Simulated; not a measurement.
# La2I4KNbO3, r2SCAN: a self-consistent calculation at fixed positions

Program: an electronic-structure code (development build), plane waves with its own PAW datasets. The cell is a stack of two films. It was generated, and needn't be a real material.

## Input

Lengths are in Å, energies in eV and positions fractional. Keys for the starting density, mixing and convergence are left out.

```yaml
crystal:
  lattice:
    - [4.080415, 0.025021, 0.053937]
    - [-0.025203, -4.0744, 0.085624]
    - [0.248382, -0.391453, 18.839714]
  atoms:
    - { symbol: La, position: [0.999153, 0.886587, 0.190718] }
    - { symbol: La, position: [0.468141, 0.407773, 0.568343] }
    - { symbol: I, position: [0.469983, 0.421811, 0.295179] }
    - { symbol: I, position: [0.990185, 0.903573, 0.670179] }
    - { symbol: I, position: [0.467327, 0.437572, 0.083924] }
    - { symbol: I, position: [0.95981, 0.92562, 0.45933] }
    - { symbol: K, position: [0.056744, 0.449601, 0.828033] }
    - { symbol: Nb, position: [0.527003, 0.953865, 0.920909] }
    - { symbol: O, position: [0.022455, 0.888652, 0.936791] }
    - { symbol: O, position: [0.542054, 0.912602, 0.822728] }
    - { symbol: O, position: [0.525454, 0.406757, 0.939823] }
kpoints:
  mp_grid: { grid: [5, 5, 1], shift: [0.5, 0.5, 0.5] }
magnetization:
  spin_polarized: false
scf:
  occupations: { method: fermi_dirac }
  lower_state_search: "off"
hamiltonian:
  pseudopotentials: { kind: paw }
  xc: r2scan
basis:
  ecutwfc: 500
```

## Result

- Free energy: -50466.8484 eV per cell, -4587.8953 eV per atom (its zero depends on the PAW datasets)
- Energy extrapolated to zero smearing: -50466.7923 eV per cell
- Valence electrons: 130
- k-points at the start of the run: 13
- Spin: not polarised

Electrons near each atom are the smooth valence density's integral over a sphere (radii in Å: La 1.40, I 1.40, K 1.40, Nb 1.40, O 0.95). The spheres may overlap, only waves up to 11 Å⁻¹ are summed, and the values aren't ionic charges.

| Atom | Electrons |
|---|---|
| La 1 | 8.11 |
| La 2 | 8.12 |
| I 3 | 15.12 |
| I 4 | 15.14 |
| I 5 | 15.12 |
| I 6 | 15.11 |
| K 7 | 7.88 |
| Nb 8 | 11.74 |
| O 9 | 5.68 |
| O 10 | 5.66 |
| O 11 | 5.73 |

Long-wave Fourier components of the smooth valence density, as its integral over the cell times exp(-iG·r), in electrons:

| h k l | d, Å | Re | Im |
|---|---|---|---|
| 0 0 1 | 18.822 | 8.76 | 4.19 |
| 0 0 2 | 9.411 | 5.67 | 5.02 |
| 0 0 3 | 6.274 | -2.49 | 14.6 |
| 0 0 4 | 4.706 | -7.98 | 7.89 |
| 1 0 0 | 4.079 | -7.26 | -1.49 |
| 0 1 0 | 4.072 | 4.67 | 6.41 |
| 0 1 1 | 4.014 | -20.8 | 14.8 |
| 1 0 1 | 4.009 | -27.1 | 11.8 |
| 1 0 -1 | 3.965 | -21.2 | -17.7 |
| 0 1 -1 | 3.945 | -0.60 | -23.2 |
| 0 1 2 | 3.795 | 5.37 | 6.51 |
| 1 0 2 | 3.780 | -7.11 | -2.52 |
| 0 0 5 | 3.764 | -26.9 | -16.0 |
| 1 0 -2 | 3.707 | -0.77 | 9.21 |

This state isn't known to be the ground state.
